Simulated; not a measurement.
# Bi2Mg2Ba, r2SCAN: a self-consistent calculation at fixed positions

Program: an electronic-structure code (development build), plane waves with its own PAW datasets. The cell is disordered. It was generated, and needn't be a real material.

## Input

Lengths are in Å, energies in eV and positions fractional. Keys for the starting density, mixing and convergence are left out.

```yaml
crystal:
  lattice:
    - [5.374421, -0.453161, -1.185046]
    - [0.450584, 6.296532, 0.523841]
    - [-0.258597, -0.505428, 5.144342]
  atoms:
    - { symbol: Bi, position: [0.843727, 0.408375, 0.327103] }
    - { symbol: Bi, position: [0.837591, 0.896116, 0.243506] }
    - { symbol: Mg, position: [0.280007, 0.305933, 0.07682] }
    - { symbol: Mg, position: [0.6693, 0.195502, 0.774783] }
    - { symbol: Ba, position: [0.415893, 0.688975, 0.605883] }
kpoints:
  mp_grid: { grid: [4, 3, 4], shift: [0.5, 0.0, 0.0] }
magnetization:
  spin_polarized: false
scf:
  occupations: { method: fermi_dirac }
  lower_state_search: "off"
hamiltonian:
  pseudopotentials: { kind: paw }
  xc: r2scan
basis:
  ecutwfc: 500
```

## Result

- Free energy: -34640.5731 eV per cell, -6928.1146 eV per atom (its zero depends on the PAW datasets)
- Energy extrapolated to zero smearing: -34640.5431 eV per cell
- Valence electrons: 60
- k-points at the start of the run: 24
- Spin: not polarised

Electrons near each atom are the smooth valence density's integral over a sphere (radii in Å: Bi 1.40, Mg 1.40, Ba 1.40). The spheres may overlap, only waves up to 11 Å⁻¹ are summed, and the values aren't ionic charges.

| Atom | Electrons |
|---|---|
| Bi 1 | 12.93 |
| Bi 2 | 12.90 |
| Mg 3 | 8.75 |
| Mg 4 | 8.82 |
| Ba 5 | 7.38 |

Long-wave Fourier components of the smooth valence density, as the integral over the cell of the density times exp(-iG·r), in electrons:

| h k l | d, Å | Re | Im |
|---|---|---|---|
| 0 1 0 | 6.329 | -3.38 | -9.10 |
| 1 0 0 | 5.338 | 1.32 | 15.9 |
| 0 0 1 | 5.004 | -1.19 | -13.6 |
| 1 0 -1 | 4.227 | -8.72 | 9.45 |
| 1 -1 0 | 4.155 | -0.52 | 4.88 |
| 1 1 0 | 4.010 | 1.29 | 6.89 |
| 0 1 -1 | 3.978 | 1.51 | -10.7 |
| 0 1 1 | 3.875 | 6.12 | -6.28 |
| 1 -1 -1 | 3.524 | 11.0 | 11.5 |
| 1 1 -1 | 3.506 | -6.46 | 0.09 |
| 1 0 1 | 3.260 | 4.07 | -20.4 |
| 0 2 0 | 3.165 | -8.08 | 13.6 |
| 1 -1 1 | 2.946 | 8.73 | -11.3 |
| 1 1 1 | 2.853 | -7.99 | 18.7 |

This state isn't known to be the ground state.
